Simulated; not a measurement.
# Mn2Cr4O8, PBE +U: a self-consistent calculation at fixed positions

Program: an electronic-structure code (development build), plane waves with its own PAW datasets. The cell is a known structure type with other elements put in, at an estimated volume. It was generated, and needn't be a real material.

## Input

Lengths are in Å, energies in eV and positions fractional. Keys for the starting density, mixing and convergence are left out.

```yaml
crystal:
  lattice:
    - [-3.01951744, 3.01951744, 3.89758517]
    - [3.01951744, -3.01951744, 3.89758517]
    - [3.01951744, 3.01951744, -3.89758517]
  atoms:
    - { symbol: Mn, position: [0.125, 0.875, 0.25] }
    - { symbol: Mn, position: [0.875, 0.125, 0.75] }
    - { symbol: Cr, position: [0.0, 0.5, 0.5] }
    - { symbol: Cr, position: [0.5, 0.5, 0.5] }
    - { symbol: Cr, position: [0.5, 0.5, 0.0] }
    - { symbol: Cr, position: [0.5, 0.0, 0.0] }
    - { symbol: O, position: [0.7152, 0.248, 0.4672] }
    - { symbol: O, position: [0.248, 0.2808, 0.5328] }
    - { symbol: O, position: [0.2808, 0.248, 0.0328] }
    - { symbol: O, position: [0.248, 0.7152, 0.9672] }
    - { symbol: O, position: [0.2848, 0.752, 0.5328] }
    - { symbol: O, position: [0.752, 0.2848, 0.0328] }
    - { symbol: O, position: [0.7192, 0.752, 0.9672] }
    - { symbol: O, position: [0.752, 0.7192, 0.4672] }
kpoints:
  mp_grid: { grid: [4, 4, 4], shift: [0.0, 0.0, 0.0] }
magnetization:
  spin_polarized: true
scf:
  occupations: { method: fermi_dirac }
hamiltonian:
  pseudopotentials: { kind: paw }
  xc: pbe
  hubbard:
    projectors: all-electron-ortho-atomic
    sites:
      - { species: Cr, l: d, u_eff: 2.29 }
      - { species: Mn, l: d, u_eff: 4.36 }
basis:
  ecutwfc: 420
```

## Result

- Free energy: -25846.4510 eV per cell, -1846.1751 eV per atom (its zero depends on the PAW datasets)
- Energy extrapolated to zero smearing: -25846.4510 eV per cell
- Valence electrons: 134
- k-points at the start of the run: 36 (the crystal's symmetry wasn't imposed)
- Spin: collinear
- Total spin moment of the cell: about 0.0 μB

Electrons near each atom are the smooth valence density's integral over a sphere (radii in Å: Mn 1.40, Cr 1.40, O 0.95). The spheres may overlap, only waves up to 11 Å⁻¹ are summed, and the values aren't ionic charges. The spin moments are the program's own, from other spheres that don't overlap.

| Atom | Electrons | Spin moment, μB |
|---|---|---|
| Mn 1 | 14.75 | 3.89 |
| Mn 2 | 14.75 | -3.89 |
| Cr 3 | 14.14 | -2.39 |
| Cr 4 | 14.14 | 2.39 |
| Cr 5 | 14.14 | -2.39 |
| Cr 6 | 14.14 | 2.39 |
| O 7 | 5.81 | -0.02 |
| O 8 | 5.81 | 0.02 |
| O 9 | 5.81 | -0.02 |
| O 10 | 5.81 | 0.02 |
| O 11 | 5.81 | 0.01 |
| O 12 | 5.81 | -0.01 |
| O 13 | 5.81 | 0.01 |
| O 14 | 5.81 | -0.01 |

Long-wave Fourier components of the smooth valence density, as the integral over the cell of the density times exp(-iG·r), in electrons:

| h k l | d, Å | Re | Im |
|---|---|---|---|
| 0 1 0 | 4.774 | -9.48 | 0.00 |
| 0 1 -1 | 4.774 | 9.48 | 0.00 |
| 1 0 0 | 4.774 | -9.49 | 0.00 |
| 1 0 -1 | 4.774 | -9.48 | 0.00 |
| 1 -1 1 | 3.019 | -22.2 | 0.00 |
| 1 -1 -1 | 3.019 | 22.2 | 0.00 |
| 0 2 -1 | 2.879 | -20.0 | -0.01 |
| 1 1 0 | 2.879 | 20.0 | 0.01 |
| 1 1 -2 | 2.879 | -20.0 | -0.01 |
| 2 0 -1 | 2.879 | 20.0 | 0.01 |
| 1 -2 0 | 2.552 | -26.4 | 0.00 |
| 1 -2 1 | 2.552 | -26.4 | 0.00 |
| 2 -1 0 | 2.552 | -26.4 | 0.00 |
| 2 -1 -1 | 2.552 | 26.4 | 0.00 |

This state isn't known to be the ground state.
